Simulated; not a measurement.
# Se6Cu9Cl6O18, a composed functional: a self-consistent calculation at fixed positions

Program: an electronic-structure code (development build), plane waves with its own PAW datasets. The cell is a slab in vacuum. It was generated, and needn't be a real material.

## Input

Lengths are in Å, energies in eV and positions fractional. Keys for the starting density, mixing and convergence are left out.

```yaml
crystal:
  lattice:
    - [8.088059, 0.0, 0.0]
    - [2.53974, 5.791366, 0.0]
    - [0.0, 0.0, 29.41223873]
  atoms:
    - { symbol: Se, position: [0.665921, 0.636575, 0.35722376] }
    - { symbol: Se, position: [0.527012, 0.174609, 0.50199181] }
    - { symbol: Se, position: [0.363826, 0.775997, 0.65007691] }
    - { symbol: Se, position: [0.166123, 0.841717, 0.38071828] }
    - { symbol: Se, position: [0.009575, 0.453567, 0.52145763] }
    - { symbol: Se, position: [0.878737, 0.998109, 0.66526971] }
    - { symbol: Cu, position: [0.980251, 0.028128, 0.28899534] }
    - { symbol: Cu, position: [0.799676, 0.546661, 0.44421585] }
    - { symbol: Cu, position: [0.6856, 0.115998, 0.58583053] }
    - { symbol: Cu, position: [0.721444, 0.064288, 0.39797879] }
    - { symbol: Cu, position: [0.53742, 0.703417, 0.53348441] }
    - { symbol: Cu, position: [0.40059, 0.245912, 0.69133246] }
    - { symbol: Cu, position: [0.154944, 0.347086, 0.34367961] }
    - { symbol: Cu, position: [0.976273, 0.954699, 0.49098348] }
    - { symbol: Cu, position: [0.814438, 0.511329, 0.6335565] }
    - { symbol: Cl, position: [0.605771, 0.145228, 0.32482738] }
    - { symbol: Cl, position: [0.431415, 0.774546, 0.46974487] }
    - { symbol: Cl, position: [0.283995, 0.321584, 0.61722112] }
    - { symbol: Cl, position: [0.252125, 0.311452, 0.40793785] }
    - { symbol: Cl, position: [0.081881, 0.894146, 0.55885291] }
    - { symbol: Cl, position: [0.930772, 0.485021, 0.69979469] }
    - { symbol: O, position: [0.761168, 0.420579, 0.39182782] }
    - { symbol: O, position: [0.564648, 0.972193, 0.53934756] }
    - { symbol: O, position: [0.440873, 0.525017, 0.68754652] }
    - { symbol: O, position: [0.093522, 0.721401, 0.33866727] }
    - { symbol: O, position: [0.968679, 0.28653, 0.48087735] }
    - { symbol: O, position: [0.804147, 0.850486, 0.63552854] }
    - { symbol: O, position: [0.071652, 0.089322, 0.341585] }
    - { symbol: O, position: [0.926253, 0.692393, 0.48038315] }
    - { symbol: O, position: [0.798375, 0.231127, 0.63190549] }
    - { symbol: O, position: [0.73907, 0.774577, 0.39503733] }
    - { symbol: O, position: [0.587379, 0.35154, 0.5428868] }
    - { symbol: O, position: [0.407905, 0.921783, 0.6830513] }
    - { symbol: O, position: [0.962384, 0.001214, 0.41332183] }
    - { symbol: O, position: [0.84749, 0.558037, 0.55340726] }
    - { symbol: O, position: [0.662167, 0.144148, 0.71100466] }
    - { symbol: O, position: [0.819947, 0.567278, 0.31070363] }
    - { symbol: O, position: [0.670238, 0.132731, 0.47000897] }
    - { symbol: O, position: [0.526368, 0.712385, 0.60587752] }
kpoints:
  mp_grid: { grid: [3, 3, 1], shift: [0.5, 0.5, 0.0] }
magnetization:
  spin_polarized: false
scf:
  occupations: { method: fermi_dirac }
  lower_state_search: "off"
hamiltonian:
  pseudopotentials: { kind: paw }
  xc:
    exchange: { pbe: { weight: 1.0, kappa: 0.458, mu: 0.2083 } }
    correlation: lda
efield:
  axis: 3
  dipole_correction: true
  amplitude: 0.271
basis:
  ecutwfc: 420
```

## Result

- Free energy: -109593.3761 eV per cell, -2810.0866 eV per atom (its zero depends on the PAW datasets)
- Energy extrapolated to zero smearing: -109593.0533 eV per cell
- Valence electrons: 417
- k-points at the start of the run: 5
- Spin: not polarised

Electrons near each atom are the smooth valence density's integral over a sphere (radii in Å: Se 1.40, Cu 1.40, Cl 1.28, O 0.95). The spheres may overlap, only waves up to 11 Å⁻¹ are summed, and the values aren't ionic charges.

| Atom | Electrons |
|---|---|
| Se 1 | 16.97 |
| Se 2 | 18.07 |
| Se 3 | 17.20 |
| Se 4 | 16.07 |
| Se 5 | 17.11 |
| Se 6 | 16.67 |
| Cu 7 | 18.33 |
| Cu 8 | 19.18 |
| Cu 9 | 18.83 |
| Cu 10 | 19.05 |
| Cu 11 | 19.05 |
| Cu 12 | 18.48 |
| Cu 13 | 18.57 |
| Cu 14 | 18.70 |
| Cu 15 | 18.74 |
| Cl 16 | 6.17 |
| Cl 17 | 6.35 |
| Cl 18 | 6.17 |
| Cl 19 | 6.33 |
| Cl 20 | 6.25 |
| Cl 21 | 6.19 |
| O 22 | 5.89 |
| O 23 | 5.94 |
| O 24 | 5.58 |
| O 25 | 5.72 |
| O 26 | 5.78 |
| O 27 | 5.92 |
| O 28 | 5.70 |
| O 29 | 5.73 |
| O 30 | 5.87 |
| O 31 | 5.91 |
| O 32 | 5.70 |
| O 33 | 6.06 |
| O 34 | 5.67 |
| O 35 | 5.95 |
| O 36 | 5.40 |
| O 37 | 5.58 |
| O 38 | 6.21 |
| O 39 | 5.67 |

Long-wave Fourier components of the smooth valence density, as its integral over the cell times exp(-iG·r), in electrons:

| h k l | d, Å | Re | Im |
|---|---|---|---|
| 0 0 1 | 29.412 | -298 | 6.11 |
| 0 0 2 | 14.706 | 60.6 | -2.10 |
| 0 0 3 | 9.804 | 80.6 | -8.89 |
| 1 0 0 | 7.407 | 20.0 | 83.1 |
| 0 0 4 | 7.353 | -49.1 | 12.0 |
| 1 0 1 | 7.183 | -14.5 | -126 |
| 1 0 -1 | 7.183 | -6.81 | -15.7 |
| 1 0 2 | 6.615 | 2.51 | 93.7 |
| 1 0 -2 | 6.615 | -12.3 | -9.24 |
| 1 0 3 | 5.910 | 1.97 | -19.7 |
| 1 0 -3 | 5.910 | 13.5 | -5.22 |
| 0 0 5 | 5.882 | -46.9 | 2.67 |
| 1 1 0 | 5.840 | 3.74 | 2.65 |
| 0 1 0 | 5.791 | 23.2 | -6.83 |

This state isn't known to be the ground state.
